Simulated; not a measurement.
# I, PBEsol: a self-consistent calculation at fixed positions

Program: an electronic-structure code (development build), plane waves with its own PAW datasets. The cell is a known structure type with other elements put in, at an estimated volume. It was generated, and needn't be a real material.

## Input

Lengths are in Å, energies in eV and positions fractional. Keys for the starting density, mixing and convergence are left out.

```yaml
crystal:
  lattice:
    - [0.0, 2.865801, 2.865801]
    - [2.865801, 0.0, 2.865801]
    - [2.865801, 2.865801, 0.0]
  atoms:
    - { symbol: I, position: [0.0, 0.0, 0.0] }
kpoints:
  mp_grid: { grid: [5, 5, 5], shift: [0.0, 0.0, 0.0] }
magnetization:
  spin_polarized: false
scf:
  occupations: { method: methfessel_paxton, width: 0.2854 }
  lower_state_search: "off"
hamiltonian:
  pseudopotentials: { kind: paw }
  xc: pbesol
basis:
  ecutwfc: 420
```

## Result

- Free energy: -7431.6212 eV per cell, -7431.6212 eV per atom (its zero depends on the PAW datasets)
- Energy extrapolated to zero smearing: -7431.6202 eV per cell
- Valence electrons: 17
- k-points at the start of the run: 10
- Spin: not polarised

Electrons near each atom are the smooth valence density's integral over a sphere (radii in Å: I 1.40). The spheres may overlap, only waves up to 11 Å⁻¹ are summed, and the values aren't ionic charges.

| Atom | Electrons |
|---|---|
| I 1 | 14.83 |

Long-wave Fourier components of the smooth valence density, as its integral over the cell times exp(-iG·r), in electrons:

| h k l | d, Å | Re | Im |
|---|---|---|---|
| 0 1 0 | 3.309 | 10.8 | 0.00 |
| 1 0 0 | 3.309 | 10.8 | 0.00 |
| 0 0 1 | 3.309 | 10.8 | 0.00 |
| 1 1 1 | 3.309 | 10.8 | 0.00 |
| 0 1 1 | 2.866 | 9.63 | 0.00 |
| 1 0 1 | 2.866 | 9.63 | 0.00 |
| 1 1 0 | 2.866 | 9.63 | 0.00 |
| 0 1 -1 | 2.026 | 6.61 | 0.00 |
| 1 0 -1 | 2.026 | 6.61 | 0.00 |
| 1 1 2 | 2.026 | 6.61 | 0.00 |
| 1 2 1 | 2.026 | 6.61 | 0.00 |
| 1 -1 0 | 2.026 | 6.61 | 0.00 |
| 2 1 1 | 2.026 | 6.61 | 0.00 |
| 0 2 1 | 1.728 | 5.30 | 0.00 |

This state isn't known to be the ground state.
